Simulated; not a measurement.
# H4Cl4O6Mo2, a composed functional: a self-consistent calculation at fixed positions

Program: an electronic-structure code (development build), plane waves with its own PAW datasets. The cell is strained, with displaced atoms. It was generated, and needn't be a real material.

## Input

Lengths are in Å, energies in eV and positions fractional. Keys for the starting density, mixing and convergence are left out.

```yaml
crystal:
  lattice:
    - [9.394365, 0.174986, 0.099274]
    - [0.073748, 3.988444, -0.014684]
    - [0.074354, -0.026095, 7.135817]
  atoms:
    - { symbol: H, position: [0.123634, 0.22943, 0.031404] }
    - { symbol: H, position: [0.396096, 0.754108, 0.536734] }
    - { symbol: H, position: [0.873664, 0.244146, 0.037634] }
    - { symbol: H, position: [0.611259, 0.773353, 0.557827] }
    - { symbol: Cl, position: [0.263766, 0.242429, 0.185449] }
    - { symbol: Cl, position: [0.248934, 0.773939, 0.668515] }
    - { symbol: Cl, position: [0.760862, 0.23176, 0.22797] }
    - { symbol: Cl, position: [0.750583, 0.780495, 0.693831] }
    - { symbol: O, position: [0.008174, 0.750148, 0.218554] }
    - { symbol: O, position: [0.496822, 0.237548, 0.70083] }
    - { symbol: O, position: [0.004119, 0.254303, 0.486428] }
    - { symbol: O, position: [0.499654, 0.732621, 0.983648] }
    - { symbol: O, position: [0.991132, 0.258418, 0.925459] }
    - { symbol: O, position: [0.498559, 0.733797, 0.424343] }
    - { symbol: Mo, position: [0.997845, 0.290432, 0.228811] }
    - { symbol: Mo, position: [0.49021, 0.698722, 0.745952] }
kpoints:
  mp_grid: { grid: [2, 5, 3], shift: [0.0, 0.0, 0.0] }
magnetization:
  spin_polarized: false
scf:
  occupations: { method: fermi_dirac }
  lower_state_search: "off"
hamiltonian:
  pseudopotentials: { kind: paw }
  xc: { exchange: slater, correlation: lda }
total_charge: 1
basis:
  ecutwfc: 420
```

## Result

- Free energy: -17251.8465 eV per cell, -1078.2404 eV per atom (its zero depends on the PAW datasets)
- Energy extrapolated to zero smearing: -17251.7405 eV per cell
- Valence electrons: 95
- k-points at the start of the run: 16
- Spin: not polarised

Electrons near each atom are the smooth valence density's integral over a sphere (radii in Å: H 0.66, Cl 1.28, O 0.95, Mo 1.40). The spheres may overlap, only waves up to 11 Å⁻¹ are summed, and the values aren't ionic charges.

| Atom | Electrons |
|---|---|
| H 1 | 0.57 |
| H 2 | 0.75 |
| H 3 | 0.62 |
| H 4 | 0.63 |
| Cl 5 | 6.06 |
| Cl 6 | 6.14 |
| Cl 7 | 6.19 |
| Cl 8 | 6.08 |
| O 9 | 5.58 |
| O 10 | 5.57 |
| O 11 | 5.41 |
| O 12 | 5.58 |
| O 13 | 5.43 |
| O 14 | 5.44 |
| Mo 15 | 13.32 |
| Mo 16 | 13.57 |

Long-wave Fourier components of the smooth valence density, as its integral over the cell times exp(-iG·r), in electrons:

| h k l | d, Å | Re | Im |
|---|---|---|---|
| 1 0 0 | 9.388 | -0.16 | -0.90 |
| 0 0 1 | 7.135 | -1.18 | -0.46 |
| 1 0 1 | 5.739 | 5.96 | -29.8 |
| 1 0 -1 | 5.623 | 5.07 | 29.2 |
| 2 0 0 | 4.694 | 32.1 | 3.23 |
| 0 1 0 | 3.986 | -3.95 | -0.30 |
| 2 0 1 | 3.960 | 1.27 | 1.27 |
| 2 0 -1 | 3.884 | 1.89 | 0.52 |
| 1 1 0 | 3.719 | 1.83 | -28.1 |
| 1 -1 0 | 3.621 | -0.18 | 28.8 |
| 0 0 2 | 3.567 | -20.6 | -9.55 |
| 0 1 -1 | 3.492 | 18.4 | -6.25 |
| 0 1 1 | 3.468 | -20.1 | -5.26 |
| 1 0 2 | 3.358 | -2.98 | -2.06 |

This state isn't known to be the ground state.
